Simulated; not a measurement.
# Ce2TlSe6, PBE +U: a self-consistent calculation at fixed positions

Program: an electronic-structure code (development build), plane waves with its own PAW datasets. The cell is a known structure type with other elements put in, at an estimated volume. It was generated, and needn't be a real material.

## Input

Lengths are in Å, energies in eV and positions fractional. Keys for the starting density, mixing and convergence are left out.

```yaml
crystal:
  lattice:
    - [0.0, 5.60184505, 0.0]
    - [4.07466531, 0.0, 0.0]
    - [2.03733216, 2.80092203, -10.91938035]
  atoms:
    - { symbol: Ce, position: [0.32106, 0.82106, 0.35788], spin: 1.0 }
    - { symbol: Ce, position: [0.67894, 0.17894, 0.64212], spin: 1.0 }
    - { symbol: Tl, position: [0.0, 0.0, 0.0] }
    - { symbol: Se, position: [0.22596, 0.22596, 0.54808] }
    - { symbol: Se, position: [0.77404, 0.77404, 0.45192] }
    - { symbol: Se, position: [0.63949, 0.39599, 0.20802] }
    - { symbol: Se, position: [0.15249, 0.39599, 0.20802] }
    - { symbol: Se, position: [0.36051, 0.60401, 0.79198] }
    - { symbol: Se, position: [0.84751, 0.60401, 0.79198] }
kpoints:
  mp_grid: { grid: [4, 5, 2], shift: [0.0, 0.5, 0.5] }
magnetization:
  spin_polarized: true
scf:
  occupations: { method: fermi_dirac }
hamiltonian:
  pseudopotentials: { kind: paw }
  xc: pbe
  hubbard:
    projectors: all-electron-ortho-atomic
    sites: [{ species: Ce, l: f, u_eff: 3.78 }]
basis:
  ecutwfc: 420
```

## Result

- Free energy: -57417.6908 eV per cell, -6379.7434 eV per atom (its zero depends on the PAW datasets)
- Energy extrapolated to zero smearing: -57417.5729 eV per cell
- Valence electrons: 133
- k-points at the start of the run: 20 (the crystal's symmetry wasn't imposed)
- Spin: collinear
- Total spin moment of the cell: about 1.4 μB

Electrons near each atom are the smooth valence density's integral over a sphere (radii in Å: Ce 1.40, Tl 1.40, Se 1.40). The spheres may overlap, only waves up to 11 Å⁻¹ are summed, and the values aren't ionic charges. The spin moments are the program's own, from other spheres that don't overlap.

| Atom | Electrons | Spin moment, μB |
|---|---|---|
| Ce 1 | 9.33 | 0.83 |
| Ce 2 | 9.33 | 0.83 |
| Tl 3 | 11.10 | -0.01 |
| Se 4 | 15.05 | -0.09 |
| Se 5 | 15.05 | -0.09 |
| Se 6 | 14.91 | -0.04 |
| Se 7 | 14.92 | -0.01 |
| Se 8 | 14.91 | -0.04 |
| Se 9 | 14.92 | -0.01 |

Long-wave Fourier components of the smooth valence density, as its integral over the cell times exp(-iG·r), in electrons:

| h k l | d, Å | Re | Im |
|---|---|---|---|
| 0 0 1 | 10.919 | -15.0 | 0.00 |
| 0 0 2 | 5.460 | -18.6 | 0.00 |
| 1 0 0 | 5.426 | 5.36 | 0.00 |
| 1 0 1 | 5.426 | 5.35 | 0.00 |
| 1 0 -1 | 4.439 | 13.0 | 0.00 |
| 1 0 2 | 4.439 | 13.0 | 0.00 |
| 0 1 0 | 4.005 | -21.8 | 0.00 |
| 0 1 1 | 4.005 | -21.8 | 0.00 |
| 0 0 3 | 3.640 | -30.5 | 0.00 |
| 0 1 -1 | 3.556 | 4.38 | 0.00 |
| 0 1 2 | 3.556 | 4.38 | 0.00 |
| 1 0 -2 | 3.445 | 17.2 | 0.00 |
| 1 0 3 | 3.445 | 17.2 | 0.00 |
| 1 -1 0 | 3.295 | 22.1 | 0.00 |

This state isn't known to be the ground state. An open f shell has many self-consistent states, and a run often ends in a higher one.
